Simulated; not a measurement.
# Rb2Li2B2N8, r2SCAN: a self-consistent calculation at fixed positions

Program: an electronic-structure code (development build), plane waves with its own PAW datasets. The cell is a known structure type with other elements put in, at an estimated volume. It was generated, and needn't be a real material.

## Input

Lengths are in Å, energies in eV and positions fractional. Keys for the starting density, mixing and convergence are left out.

```yaml
crystal:
  lattice:
    - [5.421157, 0.0, 0.0]
    - [-2.710578, 4.694864, 0.0]
    - [0.0, 0.0, 9.207366]
  atoms:
    - { symbol: Rb, position: [0.0, 0.0, 0.0] }
    - { symbol: Rb, position: [0.0, 0.0, 0.5] }
    - { symbol: Li, position: [0.3333, 0.6667, 0.182] }
    - { symbol: Li, position: [0.6667, 0.3333, 0.682] }
    - { symbol: B, position: [0.3333, 0.6667, 0.7951] }
    - { symbol: B, position: [0.6667, 0.3333, 0.2951] }
    - { symbol: "N", position: [0.3333, 0.6667, 0.9731] }
    - { symbol: "N", position: [0.6667, 0.3333, 0.4731] }
    - { symbol: "N", position: [0.3864, 0.349, 0.2387] }
    - { symbol: "N", position: [0.651, 0.0374, 0.2387] }
    - { symbol: "N", position: [0.9626, 0.6136, 0.2387] }
    - { symbol: "N", position: [0.349, 0.3864, 0.7387] }
    - { symbol: "N", position: [0.0374, 0.651, 0.7387] }
    - { symbol: "N", position: [0.6136, 0.9626, 0.7387] }
kpoints:
  mp_grid: { grid: [4, 4, 2], shift: [0.0, 0.0, 0.5] }
magnetization:
  spin_polarized: false
scf:
  occupations: { method: cold, width: 0.1254 }
  lower_state_search: "off"
hamiltonian:
  pseudopotentials: { kind: paw }
  xc: r2scan
basis:
  ecutwfc: 500
```

## Result

- Free energy: -10338.8159 eV per cell, -738.4869 eV per atom (its zero depends on the PAW datasets)
- Energy extrapolated to zero smearing: -10338.8193 eV per cell
- Valence electrons: 70
- k-points at the start of the run: 10
- Spin: not polarised

Electrons near each atom are the smooth valence density's integral over a sphere (radii in Å: Rb 1.40, Li 1.40, B 1.15, N 1.02). The spheres may overlap, only waves up to 11 Å⁻¹ are summed, and the values aren't ionic charges.

| Atom | Electrons |
|---|---|
| Rb 1 | 7.47 |
| Rb 2 | 7.47 |
| Li 3 | 3.80 |
| Li 4 | 3.80 |
| B 5 | 3.58 |
| B 6 | 3.58 |
| N 7 | 4.48 |
| N 8 | 4.48 |
| N 9 | 4.46 |
| N 10 | 4.46 |
| N 11 | 4.46 |
| N 12 | 4.46 |
| N 13 | 4.46 |
| N 14 | 4.46 |

Long-wave Fourier components of the smooth valence density, as its integral over the cell times exp(-iG·r), in electrons:

| h k l | d, Å | Re | Im |
|---|---|---|---|
| 0 1 0 | 4.695 | 0.84 | 0.00 |
| 1 0 0 | 4.695 | 0.84 | 0.00 |
| 1 -1 0 | 4.695 | 0.83 | 0.00 |
| 0 0 2 | 4.604 | -11.2 | -2.25 |
| 0 1 1 | 4.183 | -3.85 | 9.25 |
| 0 1 -1 | 4.183 | 3.85 | 9.25 |
| 1 0 1 | 4.183 | 3.85 | -9.25 |
| 1 0 -1 | 4.183 | -3.85 | -9.25 |
| 1 -1 1 | 4.183 | -3.85 | 9.25 |
| 1 -1 -1 | 4.183 | 3.85 | 9.25 |
| 0 1 2 | 3.287 | 11.0 | -0.04 |
| 0 1 -2 | 3.287 | 11.0 | 0.04 |
| 1 0 2 | 3.287 | 11.0 | -0.04 |
| 1 0 -2 | 3.287 | 11.0 | 0.04 |

This state isn't known to be the ground state.
